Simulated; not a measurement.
# NiRh2Se4, r2SCANh: a self-consistent calculation at fixed positions

Program: an electronic-structure code (development build), plane waves with its own PAW datasets. The cell matches entry 1008058 of the Crystallography Open Database, at 1.013 times its volume per atom.

## Input

Lengths are in Å, energies in eV and positions fractional. Keys for the starting density, mixing and convergence are left out.

```yaml
crystal:
  lattice:
    - [0.0, 3.66515, 0.0]
    - [6.30973, 0.0, 0.0]
    - [-2.942013, 1.832575, -5.441689]
  atoms:
    - { symbol: Ni, position: [0.0, 0.0, 0.0] }
    - { symbol: Rh, position: [0.266, 0.712, 0.468] }
    - { symbol: Rh, position: [0.734, 0.288, 0.532] }
    - { symbol: Se, position: [0.366, 0.981, 0.268] }
    - { symbol: Se, position: [0.634, 0.019, 0.732] }
    - { symbol: Se, position: [0.882, 0.455, 0.236] }
    - { symbol: Se, position: [0.118, 0.545, 0.764] }
kpoints:
  mp_grid: { grid: [4, 2, 2], shift: [0, 0, 0] }
magnetization:
  spin_polarized: false
scf:
  occupations: { method: fermi_dirac, width: 0.1056 }
hamiltonian:
  pseudopotentials: { kind: paw }
  xc: r2scanh
basis:
  ecutwfc: 500
```

## Result

The hybrid ran on the mesh above. Its free energy and density were then corrected to a 5×3×4 mesh, by adding the change that an r2SCAN run showed between the two meshes.

- Free energy: -40587.6461 eV per cell, -5798.2352 eV per atom (its zero depends on the PAW datasets)
- Valence electrons: 116
- k-points at the start of the run: 12
- Spin: not polarised

Electrons near each atom are the smooth valence density's integral over a sphere (radii in Å: Ni 1.38, Rh 1.40, Se 1.40). The spheres may overlap, only waves up to 11 Å⁻¹ are summed, and the values aren't ionic charges.

| Atom | Electrons |
|---|---|
| Ni 1 | 17.63 |
| Rh 2 | 16.44 |
| Rh 3 | 16.44 |
| Se 4 | 15.12 |
| Se 5 | 15.12 |
| Se 6 | 15.19 |
| Se 7 | 15.19 |

Long-wave Fourier components of the smooth valence density, as its integral over the cell times exp(-iG·r), in electrons:

| h k l | d, Å | Re | Im |
|---|---|---|---|
| 0 1 0 | 5.551 | 10.3 | 0.00 |
| 0 0 1 | 5.442 | -12.9 | 0.00 |
| 0 1 -1 | 5.365 | 16.3 | 0.00 |
| 1 0 0 | 3.474 | 13.7 | 0.00 |
| 1 0 1 | 3.474 | 13.7 | 0.00 |
| 0 1 1 | 3.199 | 15.6 | 0.00 |
| 1 1 0 | 3.169 | 11.6 | 0.00 |
| 1 -1 1 | 3.169 | 11.6 | 0.00 |
| 0 2 -1 | 3.152 | 17.4 | 0.00 |
| 0 1 -2 | 3.093 | 18.5 | 0.00 |
| 0 2 0 | 2.775 | 32.7 | 0.00 |
| 1 1 1 | 2.762 | -39.4 | 0.00 |
| 1 -1 0 | 2.762 | -39.4 | 0.00 |
| 0 0 2 | 2.721 | -8.68 | 0.00 |

This state isn't known to be the ground state.
